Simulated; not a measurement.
# Fe4Se8, PBE: a self-consistent calculation at fixed positions

Program: an electronic-structure code (development build), plane waves with its own PAW datasets. The cell is strained, with displaced atoms. It was generated, and needn't be a real material.

## Input

Lengths are in Å, energies in eV and positions fractional. Keys for the starting density, mixing and convergence are left out.

```yaml
crystal:
  lattice:
    - [3.64746, -0.028356, -5.786845]
    - [-0.017481, 4.842065, 0.012836]
    - [3.545724, 0.002267, 5.723204]
  atoms:
    - { symbol: Fe, position: [0.001125, 0.000941, 0.008103] }
    - { symbol: Fe, position: [0.500565, 0.007305, 0.497929] }
    - { symbol: Fe, position: [0.018294, 0.504792, 0.525177] }
    - { symbol: Fe, position: [0.486941, 0.485651, 0.991507] }
    - { symbol: Se, position: [0.315311, 0.188234, 0.693615] }
    - { symbol: Se, position: [0.82956, 0.189576, 0.192832] }
    - { symbol: Se, position: [0.297588, 0.290752, 0.162761] }
    - { symbol: Se, position: [0.818838, 0.29335, 0.688796] }
    - { symbol: Se, position: [0.183986, 0.800584, 0.802403] }
    - { symbol: Se, position: [0.675777, 0.803339, 0.335517] }
    - { symbol: Se, position: [0.205962, 0.694668, 0.32057] }
    - { symbol: Se, position: [0.688834, 0.738073, 0.80138] }
kpoints:
  mp_grid: { grid: [3, 4, 3], shift: [0.5, 0.0, 0.5] }
magnetization:
  spin_polarized: false
scf:
  occupations: { method: fermi_dirac }
  lower_state_search: "off"
hamiltonian:
  pseudopotentials: { kind: paw }
  xc: pbe
basis:
  ecutwfc: 420
```

## Result

- Free energy: -61677.3545 eV per cell, -5139.7795 eV per atom (its zero depends on the PAW datasets)
- Energy extrapolated to zero smearing: -61677.3007 eV per cell
- Valence electrons: 192
- k-points at the start of the run: 19
- Spin: not polarised

Electrons near each atom are the smooth valence density's integral over a sphere (radii in Å: Fe 1.40, Se 1.40). The spheres may overlap, only waves up to 11 Å⁻¹ are summed, and the values aren't ionic charges.

| Atom | Electrons |
|---|---|
| Fe 1 | 16.29 |
| Fe 2 | 16.39 |
| Fe 3 | 16.12 |
| Fe 4 | 15.96 |
| Se 5 | 15.31 |
| Se 6 | 15.13 |
| Se 7 | 15.27 |
| Se 8 | 15.17 |
| Se 9 | 15.33 |
| Se 10 | 15.20 |
| Se 11 | 15.17 |
| Se 12 | 15.19 |

Long-wave Fourier components of the smooth valence density, as its integral over the cell times exp(-iG·r), in electrons:

| h k l | d, Å | Re | Im |
|---|---|---|---|
| 1 0 0 | 6.148 | 0.77 | -4.96 |
| 0 0 1 | 6.051 | -1.99 | 5.09 |
| 1 0 -1 | 5.754 | 2.97 | -4.03 |
| 0 1 0 | 4.842 | 6.15 | -0.93 |
| 1 -1 0 | 3.821 | -0.21 | 7.81 |
| 1 1 0 | 3.788 | -2.22 | 3.20 |
| 0 1 -1 | 3.787 | 1.65 | -5.27 |
| 0 1 1 | 3.775 | -1.28 | -6.92 |
| 1 -1 -1 | 3.714 | 30.6 | 0.34 |
| 1 1 -1 | 3.695 | 32.6 | 6.24 |
| 1 0 1 | 3.596 | 0.94 | -2.21 |
| 2 0 -1 | 3.410 | 0.10 | 6.44 |
| 1 0 -2 | 3.360 | 0.56 | 6.96 |
| 2 0 0 | 3.074 | -14.7 | 0.49 |

This state isn't known to be the ground state.
